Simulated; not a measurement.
# N2YTeO6, PBE: a self-consistent calculation at fixed positions

Program: an electronic-structure code (development build), plane waves with its own PAW datasets. The cell is a known structure type with other elements put in, at an estimated volume. It was generated, and needn't be a real material.

## Input

Lengths are in Å, energies in eV and positions fractional. Keys for the starting density, mixing and convergence are left out.

```yaml
crystal:
  lattice:
    - [0.0, 3.694287, 3.694287]
    - [3.694287, 0.0, 3.694287]
    - [3.694287, 3.694287, 0.0]
  atoms:
    - { symbol: "N", position: [0.25, 0.25, 0.25] }
    - { symbol: "N", position: [0.75, 0.75, 0.75] }
    - { symbol: "Y", position: [0.0, 0.0, 0.0] }
    - { symbol: Te, position: [0.5, 0.5, 0.5] }
    - { symbol: O, position: [0.731, 0.269, 0.269] }
    - { symbol: O, position: [0.269, 0.731, 0.269] }
    - { symbol: O, position: [0.269, 0.731, 0.731] }
    - { symbol: O, position: [0.731, 0.269, 0.731] }
    - { symbol: O, position: [0.269, 0.269, 0.731] }
    - { symbol: O, position: [0.731, 0.731, 0.269] }
kpoints:
  mp_grid: { grid: [4, 4, 4], shift: [0.0, 0.0, 0.0] }
magnetization:
  spin_polarized: false
scf:
  occupations: { method: gaussian, width: 0.206 }
  lower_state_search: "off"
hamiltonian:
  pseudopotentials: { kind: paw }
  xc: pbe
basis:
  ecutwfc: 420
```

## Result

- Free energy: -14974.8653 eV per cell, -1497.4865 eV per atom (its zero depends on the PAW datasets)
- Energy extrapolated to zero smearing: -14974.7898 eV per cell
- Valence electrons: 73
- k-points at the start of the run: 8
- Spin: not polarised

Electrons near each atom are the smooth valence density's integral over a sphere (radii in Å: N 1.02, Y 1.40, Te 1.40, O 0.95). The spheres may overlap, only waves up to 11 Å⁻¹ are summed, and the values aren't ionic charges.

| Atom | Electrons |
|---|---|
| N 1 | 3.98 |
| N 2 | 3.98 |
| Y 3 | 10.21 |
| Te 4 | 18.61 |
| O 5 | 5.92 |
| O 6 | 5.92 |
| O 7 | 5.92 |
| O 8 | 5.92 |
| O 9 | 5.92 |
| O 10 | 5.92 |

Long-wave Fourier components of the smooth valence density, as its integral over the cell times exp(-iG·r), in electrons:

| h k l | d, Å | Re | Im |
|---|---|---|---|
| 1 1 1 | 4.266 | -7.97 | 0.00 |
| 0 0 1 | 4.266 | -7.97 | 0.00 |
| 0 1 0 | 4.266 | -7.97 | 0.00 |
| 1 0 0 | 4.266 | -7.97 | 0.00 |
| 0 1 1 | 3.694 | 20.2 | 0.00 |
| 1 0 1 | 3.694 | 20.2 | 0.00 |
| 1 1 0 | 3.694 | 20.2 | 0.00 |
| 1 1 2 | 2.612 | 10.4 | 0.00 |
| 1 2 1 | 2.612 | 10.4 | 0.00 |
| 1 -1 0 | 2.612 | 10.4 | 0.00 |
| 2 1 1 | 2.612 | 10.4 | 0.00 |
| 0 1 -1 | 2.612 | 10.4 | 0.00 |
| 1 0 -1 | 2.612 | 10.4 | 0.00 |
| 0 2 1 | 2.228 | -2.61 | 0.00 |

This state isn't known to be the ground state.
